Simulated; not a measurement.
# Ir, a composed functional +U: a self-consistent calculation at fixed positions

Program: an electronic-structure code (development build), plane waves with its own PAW datasets. The cell matches entry 9008470 of the Crystallography Open Database, at 0.974 times its volume per atom.

## Input

Lengths are in Å, energies in eV and positions fractional. Keys for the starting density, mixing and convergence are left out.

```yaml
crystal:
  lattice:
    - [0.0, 1.90309913, 1.90309913]
    - [1.90309913, 0.0, 1.90309913]
    - [1.90309913, 1.90309913, 0.0]
  atoms:
    - { symbol: Ir, position: [0.0, 0.0, 0.0] }
kpoints:
  mp_grid: { grid: [8, 8, 8], shift: [0.0, 0.0, 0.0] }
magnetization:
  spin_polarized: false
scf:
  occupations: { method: fermi_dirac }
  lower_state_search: "off"
hamiltonian:
  pseudopotentials: { kind: paw }
  xc:
    exchange: { pbe: { weight: 1.0, kappa: 0.648, mu: 0.2168 } }
    correlation: pbe
  hubbard:
    projectors: all-electron-ortho-atomic
    sites: [{ species: Ir, l: d, u: 4.22, j: 0.85 }]
basis:
  ecutwfc: 420
```

## Result

- Free energy: -11922.3042 eV per cell, -11922.3042 eV per atom (its zero depends on the PAW datasets)
- Energy extrapolated to zero smearing: -11922.2861 eV per cell
- Valence electrons: 17
- k-points at the start of the run: 29
- Spin: not polarised

Electrons near each atom are the smooth valence density's integral over a sphere (radii in Å: Ir 1.40). The spheres may overlap, only waves up to 11 Å⁻¹ are summed, and the values aren't ionic charges.

| Atom | Electrons |
|---|---|
| Ir 1 | 16.32 |

Eigenvalues of the Hubbard occupation matrices (for one spin):

- Ir 1 5d: 0.74 0.74 0.74 0.87 0.87

Long-wave Fourier components of the smooth valence density, as its integral over the cell times exp(-iG·r), in electrons:

| h k l | d, Å | Re | Im |
|---|---|---|---|
| 0 1 0 | 2.197 | 6.66 | 0.00 |
| 1 0 0 | 2.197 | 6.66 | 0.00 |
| 0 0 1 | 2.197 | 6.66 | 0.00 |
| 1 1 1 | 2.197 | 6.66 | 0.00 |
| 0 1 1 | 1.903 | 5.18 | 0.00 |
| 1 0 1 | 1.903 | 5.18 | 0.00 |
| 1 1 0 | 1.903 | 5.18 | 0.00 |
| 1 -1 0 | 1.346 | 2.01 | 0.00 |
| 0 1 -1 | 1.346 | 2.01 | 0.00 |
| 1 0 -1 | 1.346 | 2.01 | 0.00 |
| 1 2 1 | 1.346 | 2.01 | 0.00 |
| 2 1 1 | 1.346 | 2.01 | 0.00 |
| 1 1 2 | 1.346 | 2.01 | 0.00 |
| 0 2 1 | 1.148 | 0.97 | 0.00 |

This state isn't known to be the ground state.
